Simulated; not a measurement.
# W, a composed functional: a self-consistent calculation at fixed positions

Program: an electronic-structure code (development build), plane waves with its own PAW datasets. The cell matches entry 9006493 of the Crystallography Open Database, at 1.030 times its volume per atom.

## Input

Lengths are in Å, energies in eV and positions fractional. Keys for the starting density, mixing and convergence are left out.

```yaml
crystal:
  lattice:
    - [-1.60739708, 1.60739708, 1.60739708]
    - [1.60739708, -1.60739708, 1.60739708]
    - [1.60739708, 1.60739708, -1.60739708]
  atoms:
    - { symbol: W, position: [0.0, 0.0, 0.0] }
kpoints:
  mp_grid: { grid: [8, 8, 8], shift: [0.0, 0.0, 0.0] }
magnetization:
  spin_polarized: false
scf:
  occupations: { method: fermi_dirac, width: 0.0115 }
  lower_state_search: "off"
hamiltonian:
  pseudopotentials: { kind: paw }
  xc: { exchange: r2scan, correlation: pbe }
basis:
  ecutwfc: 500
```

## Result

- Free energy: -10395.1199 eV per cell, -10395.1199 eV per atom (its zero depends on the PAW datasets)
- Energy extrapolated to zero smearing: -10395.1199 eV per cell
- Valence electrons: 14
- k-points at the start of the run: 29
- Spin: not polarised

Electrons near each atom are the smooth valence density's integral over a sphere (radii in Å: W 1.40). The spheres may overlap, only waves up to 11 Å⁻¹ are summed, and the values aren't ionic charges.

| Atom | Electrons |
|---|---|
| W 1 | 12.52 |

Long-wave Fourier components of the smooth valence density, as its integral over the cell times exp(-iG·r), in electrons:

| h k l | d, Å | Re | Im |
|---|---|---|---|
| 0 0 1 | 2.273 | 4.90 | 0.00 |
| 0 1 0 | 2.273 | 4.90 | 0.00 |
| 0 1 -1 | 2.273 | 4.90 | 0.00 |
| 1 0 0 | 2.273 | 4.90 | 0.00 |
| 1 0 -1 | 2.273 | 4.90 | 0.00 |
| 1 -1 0 | 2.273 | 4.90 | 0.00 |
| 1 1 -1 | 1.607 | 2.24 | 0.00 |
| 1 -1 1 | 1.607 | 2.24 | 0.00 |
| 1 -1 -1 | 1.607 | 2.24 | 0.00 |
| 0 1 1 | 1.312 | 1.11 | 0.00 |
| 0 1 -2 | 1.312 | 1.11 | 0.00 |
| 0 2 -1 | 1.312 | 1.11 | 0.00 |
| 1 0 1 | 1.312 | 1.11 | 0.00 |
| 1 0 -2 | 1.312 | 1.11 | 0.00 |

This state isn't known to be the ground state.
